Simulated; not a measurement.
# Ag4F12Rb4, a composed functional: a self-consistent calculation at fixed positions

Program: an electronic-structure code (development build), plane waves with its own PAW datasets. The cell is strained, with displaced atoms. It was generated, and needn't be a real material.

## Input

Lengths are in Å, energies in eV and positions fractional. Keys for the starting density, mixing and convergence are left out.

```yaml
crystal:
  lattice:
    - [-6.300911, 0.116403, 8.470681]
    - [3.153288, -3.200567, 4.193781]
    - [3.104501, 3.219395, 4.244533]
  atoms:
    - { symbol: Ag, position: [0.005024, 0.493214, 0.524975] }
    - { symbol: Ag, position: [0.505697, 0.00117, 0.968] }
    - { symbol: Ag, position: [0.249808, 0.758807, 0.754557] }
    - { symbol: Ag, position: [0.752168, 0.263319, 0.234379] }
    - { symbol: F, position: [0.128366, 0.625359, 0.614108] }
    - { symbol: F, position: [0.621855, 0.126961, 0.11949] }
    - { symbol: F, position: [0.370422, 0.870529, 0.896691] }
    - { symbol: F, position: [0.879134, 0.375348, 0.390248] }
    - { symbol: Rb, position: [0.119857, 0.134039, 0.129521] }
    - { symbol: Rb, position: [0.625528, 0.610336, 0.606512] }
    - { symbol: Rb, position: [0.382133, 0.38898, 0.380121] }
    - { symbol: Rb, position: [0.881205, 0.860938, 0.883893] }
    - { symbol: F, position: [0.389836, 0.894598, 0.339692] }
    - { symbol: F, position: [0.893358, 0.366931, 0.862947] }
    - { symbol: F, position: [0.367649, 0.428536, 0.865088] }
    - { symbol: F, position: [0.849297, 0.891576, 0.358943] }
    - { symbol: F, position: [0.124391, 0.589, 0.181102] }
    - { symbol: F, position: [0.609978, 0.115009, 0.658553] }
    - { symbol: F, position: [0.149584, 0.114845, 0.612053] }
    - { symbol: F, position: [0.633994, 0.589357, 0.138476] }
kpoints:
  mp_grid: { grid: [2, 4, 4], shift: [0.5, 0.5, 0.5] }
magnetization:
  spin_polarized: false
scf:
  occupations: { method: gaussian, width: 0.0541 }
  lower_state_search: "off"
hamiltonian:
  pseudopotentials: { kind: paw }
  xc: { exchange: r2scan, correlation: pbe }
basis:
  ecutwfc: 500
```

## Result

- Free energy: -53247.3028 eV per cell, -2662.3651 eV per atom (its zero depends on the PAW datasets)
- Energy extrapolated to zero smearing: -53247.3001 eV per cell
- Valence electrons: 196
- k-points at the start of the run: 16
- Spin: not polarised

Electrons near each atom are the smooth valence density's integral over a sphere (radii in Å: Ag 1.40, F 0.96, Rb 1.40). The spheres may overlap, only waves up to 11 Å⁻¹ are summed, and the values aren't ionic charges.

| Atom | Electrons |
|---|---|
| Ag 1 | 18.18 |
| Ag 2 | 18.29 |
| Ag 3 | 18.05 |
| Ag 4 | 18.02 |
| F 5 | 6.74 |
| F 6 | 6.70 |
| F 7 | 6.74 |
| F 8 | 6.71 |
| Rb 9 | 7.46 |
| Rb 10 | 7.46 |
| Rb 11 | 7.46 |
| Rb 12 | 7.45 |
| F 13 | 6.69 |
| F 14 | 6.74 |
| F 15 | 6.72 |
| F 16 | 6.70 |
| F 17 | 6.71 |
| F 18 | 6.79 |
| F 19 | 6.72 |
| F 20 | 6.74 |

Long-wave Fourier components of the smooth valence density, as the integral over the cell of the density times exp(-iG·r), in electrons:

| h k l | d, Å | Re | Im |
|---|---|---|---|
| 1 0 0 | 10.105 | -0.99 | -0.67 |
| 0 1 0 | 5.418 | -3.53 | -1.85 |
| 0 0 1 | 5.404 | 0.72 | 2.53 |
| 1 0 1 | 5.152 | 0.47 | 1.91 |
| 1 1 1 | 5.132 | 2.20 | -3.24 |
| 1 1 0 | 5.074 | -1.12 | -2.19 |
| 2 0 0 | 5.053 | -0.17 | -1.93 |
| 0 1 1 | 5.029 | 2.48 | 2.42 |
| 1 -1 0 | 4.523 | -63.7 | 2.13 |
| 1 0 -1 | 4.455 | -63.0 | 3.74 |
| 2 1 1 | 4.227 | 61.6 | -2.82 |
| 2 0 1 | 4.059 | -0.89 | 8.63 |
| 1 -1 -1 | 4.059 | -3.24 | 6.50 |
| 2 1 0 | 3.977 | -3.33 | -2.21 |

This state isn't known to be the ground state.
